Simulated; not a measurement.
# Ho2Cs2Se6Zn2, r2SCAN: a self-consistent calculation at fixed positions

Program: an electronic-structure code (development build), plane waves with its own PAW datasets. The cell is strained, with displaced atoms. It was generated, and needn't be a real material.

## Input

Lengths are in Å, energies in eV and positions fractional. Keys for the starting density, mixing and convergence are left out.

```yaml
crystal:
  lattice:
    - [4.181484, -0.122034, -0.026292]
    - [2.324522, -8.047636, -0.000228]
    - [0.069415, 0.017804, -10.949912]
  atoms:
    - { symbol: Ho, position: [0.003854, 0.001685, 0.997844] }
    - { symbol: Ho, position: [0.99718, 0.002876, 0.503916] }
    - { symbol: Cs, position: [0.74286, 0.513611, 0.748343] }
    - { symbol: Cs, position: [0.264009, 0.485257, 0.25124] }
    - { symbol: Se, position: [0.384785, 0.239659, 0.946009] }
    - { symbol: Se, position: [0.623505, 0.760458, 0.441855] }
    - { symbol: Se, position: [0.621693, 0.764227, 0.059218] }
    - { symbol: Se, position: [0.371152, 0.229108, 0.557587] }
    - { symbol: Se, position: [0.069422, 0.894627, 0.751561] }
    - { symbol: Se, position: [0.93606, 0.107721, 0.248574] }
    - { symbol: Zn, position: [0.448096, 0.078437, 0.748943] }
    - { symbol: Zn, position: [0.538652, 0.925953, 0.249972] }
kpoints:
  mp_grid: { grid: [5, 3, 2], shift: [0.0, 0.0, 0.0] }
magnetization:
  spin_polarized: false
scf:
  occupations: { method: fermi_dirac }
  lower_state_search: standard
hamiltonian:
  pseudopotentials: { kind: paw }
  xc: r2scan
total_charge: 2
basis:
  ecutwfc: 500
```

## Result

- Free energy: -73579.0506 eV per cell, -6131.5876 eV per atom (its zero depends on the PAW datasets)
- Energy extrapolated to zero smearing: -73578.7424 eV per cell
- Valence electrons: 178
- k-points at the start of the run: 16
- Spin: not polarised

Electrons near each atom are the smooth valence density's integral over a sphere (radii in Å: Ho 1.40, Cs 1.40, Se 1.40, Zn 1.40). The spheres may overlap, only waves up to 11 Å⁻¹ are summed, and the values aren't ionic charges.

| Atom | Electrons |
|---|---|
| Ho 1 | 18.72 |
| Ho 2 | 18.72 |
| Cs 3 | 6.64 |
| Cs 4 | 6.65 |
| Se 5 | 14.94 |
| Se 6 | 14.92 |
| Se 7 | 14.95 |
| Se 8 | 14.99 |
| Se 9 | 15.05 |
| Se 10 | 15.02 |
| Zn 11 | 11.24 |
| Zn 12 | 11.23 |

Long-wave Fourier components of the smooth valence density, as its integral over the cell times exp(-iG·r), in electrons:

| h k l | d, Å | Re | Im |
|---|---|---|---|
| 0 0 1 | 10.949 | 0.16 | 0.23 |
| 0 1 0 | 7.976 | 72.4 | -0.98 |
| 0 1 -1 | 6.459 | -11.5 | -0.96 |
| 0 1 1 | 6.435 | 10.9 | 0.79 |
| 0 0 2 | 5.475 | 16.4 | -1.18 |
| 0 1 -2 | 4.522 | 9.41 | 0.65 |
| 0 1 2 | 4.506 | 8.06 | -1.91 |
| 1 1 0 | 4.099 | -1.08 | -2.07 |
| 0 2 0 | 3.988 | 7.56 | -2.25 |
| 1 0 0 | 3.983 | -0.74 | -1.19 |
| 1 1 1 | 3.853 | -11.1 | 1.72 |
| 1 1 -1 | 3.824 | 13.7 | 0.29 |
| 1 0 1 | 3.759 | 18.2 | 1.02 |
| 0 2 -1 | 3.752 | 3.81 | 1.29 |

This state isn't known to be the ground state.
